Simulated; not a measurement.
# Y2F2S2Sr2ZnN2, r2SCAN: a self-consistent calculation at fixed positions

Program: an electronic-structure code (development build), plane waves with its own PAW datasets. The cell is a stack of two films. It was generated, and needn't be a real material.

## Input

Lengths are in Å, energies in eV and positions fractional. Keys for the starting density, mixing and convergence are left out.

```yaml
crystal:
  lattice:
    - [3.786374, -0.05006, -0.099199]
    - [1.032971, -6.958601, 0.018172]
    - [-0.205095, -0.050609, 8.036363]
  atoms:
    - { symbol: "Y", position: [0.59353, 0.969237, 0.368321] }
    - { symbol: "Y", position: [0.076733, 0.422488, 0.124725] }
    - { symbol: F, position: [0.59347, 0.197546, 0.123925] }
    - { symbol: F, position: [0.10014, 0.202055, 0.365151] }
    - { symbol: S, position: [0.59354, 0.550228, 0.365522] }
    - { symbol: S, position: [0.09299, 0.851798, 0.121329] }
    - { symbol: Sr, position: [0.054469, 0.200301, 0.624068] }
    - { symbol: Sr, position: [0.366717, 0.614764, 0.777795] }
    - { symbol: Zn, position: [0.676018, 0.98995, 0.926046] }
    - { symbol: "N", position: [0.889273, 0.549291, 0.527683] }
    - { symbol: "N", position: [0.548052, 0.248784, 0.86345] }
kpoints:
  mp_grid: { grid: [5, 3, 3], shift: [0.5, 0.5, 0.5] }
magnetization:
  spin_polarized: false
scf:
  occupations: { method: fermi_dirac, width: 0.0496 }
  lower_state_search: "off"
hamiltonian:
  pseudopotentials: { kind: paw }
  xc: r2scan
basis:
  ecutwfc: 500
```

## Result

- Free energy: -22362.9128 eV per cell, -2032.9921 eV per atom (its zero depends on the PAW datasets)
- Energy extrapolated to zero smearing: -22362.9024 eV per cell
- Valence electrons: 90
- k-points at the start of the run: 23
- Spin: not polarised

Electrons near each atom are the smooth valence density's integral over a sphere (radii in Å: Y 1.40, F 0.96, S 1.32, Sr 1.40, Zn 1.40, N 1.02). The spheres may overlap, only waves up to 11 Å⁻¹ are summed, and the values aren't ionic charges.

| Atom | Electrons |
|---|---|
| Y 1 | 8.78 |
| Y 2 | 8.69 |
| F 3 | 6.77 |
| F 4 | 6.81 |
| S 5 | 5.80 |
| S 6 | 5.39 |
| Sr 7 | 8.28 |
| Sr 8 | 8.05 |
| Zn 9 | 11.64 |
| N 10 | 4.88 |
| N 11 | 4.69 |

Long-wave Fourier components of the smooth valence density, as its integral over the cell times exp(-iG·r), in electrons:

| h k l | d, Å | Re | Im |
|---|---|---|---|
| 0 0 1 | 8.028 | 4.79 | -7.08 |
| 0 1 0 | 6.944 | 6.12 | -14.5 |
| 0 1 1 | 5.287 | 2.16 | -2.45 |
| 0 1 -1 | 5.217 | 9.37 | 1.89 |
| 0 0 2 | 4.014 | 1.49 | 6.06 |
| 1 0 0 | 3.734 | -3.19 | 6.23 |
| 1 1 0 | 3.533 | -8.74 | 6.37 |
| 0 1 2 | 3.496 | 0.69 | 10.6 |
| 0 2 0 | 3.472 | 5.54 | -7.78 |
| 1 0 -1 | 3.457 | -9.50 | 8.31 |
| 0 1 -2 | 3.455 | 10.3 | -12.3 |
| 1 0 1 | 3.319 | -8.64 | 0.17 |
| 1 1 -1 | 3.287 | 6.34 | 14.6 |
| 0 2 1 | 3.203 | 9.16 | 7.84 |

This state isn't known to be the ground state.
